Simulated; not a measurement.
# Ru4Nb4, PBE with spin-orbit coupling: a self-consistent calculation at fixed positions

Program: an electronic-structure code (development build), plane waves with its own PAW datasets. The cell is strained, with displaced atoms. It was generated, and needn't be a real material.

## Input

Lengths are in Å, energies in eV and positions fractional. Keys for the starting density, mixing and convergence are left out.

```yaml
crystal:
  lattice:
    - [3.296417, -0.074024, -3.124505]
    - [-0.061252, 6.562784, 0.086796]
    - [3.346209, 0.012772, 3.174298]
  atoms:
    - { symbol: Ru, position: [0.988675, 0.238825, 0.495153], spin: 2, spin_axis: [0.72549, 0.00277, 0.68822] }
    - { symbol: Ru, position: [0.01554, 0.747465, 0.490236], spin: 2, spin_axis: [0.72549, 0.00277, 0.68822] }
    - { symbol: Ru, position: [0.502752, 0.250793, 0.02326], spin: 2, spin_axis: [0.72549, 0.00277, 0.68822] }
    - { symbol: Ru, position: [0.489604, 0.73897, 0.999546], spin: 2, spin_axis: [0.72549, 0.00277, 0.68822] }
    - { symbol: Nb, position: [3.8e-05, 0.993262, 0.982643], spin: 1, spin_axis: [0.72549, 0.00277, 0.68822] }
    - { symbol: Nb, position: [0.00061, 0.500607, 0.996335], spin: 1, spin_axis: [0.72549, 0.00277, 0.68822] }
    - { symbol: Nb, position: [0.47849, 0.000849, 0.500483], spin: 1, spin_axis: [0.72549, 0.00277, 0.68822] }
    - { symbol: Nb, position: [0.501285, 0.499065, 0.500465], spin: 1, spin_axis: [0.72549, 0.00277, 0.68822] }
kpoints:
  mp_grid: { grid: [4, 3, 4], shift: [0.0, 0.5, 0.0] }
magnetization:
  noncollinear: true
  spin_orbit: true
scf:
  occupations: { method: fermi_dirac, width: 0.0934 }
hamiltonian:
  pseudopotentials: { kind: paw_fr }
  xc: pbe
basis:
  ecutwfc: 420
```

## Result

- Free energy: -41735.2885 eV per cell, -5216.9111 eV per atom (its zero depends on the PAW datasets)
- Energy extrapolated to zero smearing: -41735.1302 eV per cell
- Valence electrons: 116
- k-points at the start of the run: 48
- Spin: spinor wavefunctions, with every site's spin moment under 0.01 μB

Electrons near each atom are the smooth valence density's integral over a sphere (radii in Å: Ru 1.40, Nb 1.40). The spheres may overlap, only waves up to 11 Å⁻¹ are summed, and the values aren't ionic charges.

| Atom | Electrons |
|---|---|
| Ru 1 | 15.14 |
| Ru 2 | 15.18 |
| Ru 3 | 15.14 |
| Ru 4 | 15.16 |
| Nb 5 | 11.28 |
| Nb 6 | 11.29 |
| Nb 7 | 11.31 |
| Nb 8 | 11.28 |

Long-wave Fourier components of the smooth valence density, as its integral over the cell times exp(-iG·r), in electrons:

| h k l | d, Å | Re | Im |
|---|---|---|---|
| 0 1 0 | 6.560 | -0.29 | 0.38 |
| 0 0 1 | 4.606 | -0.16 | -1.67 |
| 1 0 0 | 4.534 | 0.02 | -2.21 |
| 1 -1 0 | 3.788 | -1.34 | -1.60 |
| 0 1 1 | 3.782 | -2.94 | 1.29 |
| 0 1 -1 | 3.757 | -0.15 | -0.16 |
| 1 1 0 | 3.674 | 4.37 | -0.51 |
| 1 0 1 | 3.321 | -12.0 | 2.22 |
| 0 2 0 | 3.280 | -11.9 | -2.58 |
| 1 0 -1 | 3.148 | -11.8 | -0.78 |
| 1 -1 1 | 2.985 | -0.79 | 1.44 |
| 1 1 1 | 2.940 | 0.96 | 1.58 |
| 1 -1 -1 | 2.869 | 2.52 | 0.11 |
| 1 1 -1 | 2.809 | -2.32 | 0.64 |

This state isn't known to be the ground state.
